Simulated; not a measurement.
# As8Sr6, r2SCAN: a self-consistent calculation at fixed positions

Program: an electronic-structure code (development build), plane waves with its own PAW datasets. The cell is disordered. It was generated, and needn't be a real material.

## Input

Lengths are in Å, energies in eV and positions fractional. Keys for the starting density, mixing and convergence are left out.

```yaml
crystal:
  lattice:
    - [7.850997, 0.035409, 0.836134]
    - [-1.597141, 6.780933, -0.624018]
    - [0.144261, 1.18481, 7.623041]
  atoms:
    - { symbol: As, position: [0.688722, 0.240264, 0.669427] }
    - { symbol: As, position: [0.951705, 0.921575, 0.192465] }
    - { symbol: As, position: [0.3309, 0.535949, 0.917059] }
    - { symbol: As, position: [0.497138, 0.808904, 0.665957] }
    - { symbol: As, position: [0.953406, 0.082032, 0.493942] }
    - { symbol: As, position: [0.219469, 0.824985, 0.511408] }
    - { symbol: As, position: [0.417263, 0.629601, 0.29483] }
    - { symbol: As, position: [0.600643, 0.442154, 0.083989] }
    - { symbol: Sr, position: [0.840717, 0.725923, 0.7776] }
    - { symbol: Sr, position: [0.616532, 0.067866, 0.314091] }
    - { symbol: Sr, position: [0.320838, 0.283421, 0.591376] }
    - { symbol: Sr, position: [0.945714, 0.286261, 0.947345] }
    - { symbol: Sr, position: [0.943701, 0.506502, 0.360664] }
    - { symbol: Sr, position: [0.327343, 0.978003, 0.989034] }
kpoints:
  mp_grid: { grid: [3, 3, 3], shift: [0.5, 0.5, 0.0] }
magnetization:
  spin_polarized: false
scf:
  occupations: { method: fermi_dirac }
  lower_state_search: "off"
hamiltonian:
  pseudopotentials: { kind: paw }
  xc: r2scan
basis:
  ecutwfc: 500
```

## Result

- Free energy: -60255.7774 eV per cell, -4303.9841 eV per atom (its zero depends on the PAW datasets)
- Energy extrapolated to zero smearing: -60255.6667 eV per cell
- Valence electrons: 180
- k-points at the start of the run: 14
- Spin: not polarised

Electrons near each atom are the smooth valence density's integral over a sphere (radii in Å: As 1.40, Sr 1.40). The spheres may overlap, only waves up to 11 Å⁻¹ are summed, and the values aren't ionic charges.

| Atom | Electrons |
|---|---|
| As 1 | 14.02 |
| As 2 | 14.05 |
| As 3 | 13.94 |
| As 4 | 13.96 |
| As 5 | 14.01 |
| As 6 | 13.96 |
| As 7 | 13.91 |
| As 8 | 14.00 |
| Sr 9 | 8.02 |
| Sr 10 | 8.13 |
| Sr 11 | 8.06 |
| Sr 12 | 8.08 |
| Sr 13 | 8.05 |
| Sr 14 | 8.01 |

Long-wave Fourier components of the smooth valence density, as the integral over the cell of the density times exp(-iG·r), in electrons:

| h k l | d, Å | Re | Im |
|---|---|---|---|
| 0 0 1 | 7.627 | -14.5 | 0.04 |
| 1 0 0 | 7.603 | -13.4 | -0.14 |
| 0 1 0 | 6.777 | 3.07 | 9.38 |
| 1 0 1 | 5.810 | -7.58 | -8.50 |
| 1 -1 0 | 5.802 | -1.51 | 14.2 |
| 0 1 1 | 5.304 | -18.6 | -4.46 |
| 1 0 -1 | 5.041 | -9.99 | 12.6 |
| 0 1 -1 | 4.857 | -33.1 | -4.10 |
| 1 -1 1 | 4.691 | 12.7 | -20.7 |
| 1 -1 -1 | 4.548 | 19.9 | 6.93 |
| 1 1 0 | 4.543 | 50.2 | -3.20 |
| 1 1 1 | 4.176 | 2.66 | -13.2 |
| 0 0 2 | 3.813 | 6.47 | -11.4 |
| 2 0 0 | 3.801 | 14.8 | 25.8 |

This state isn't known to be the ground state.
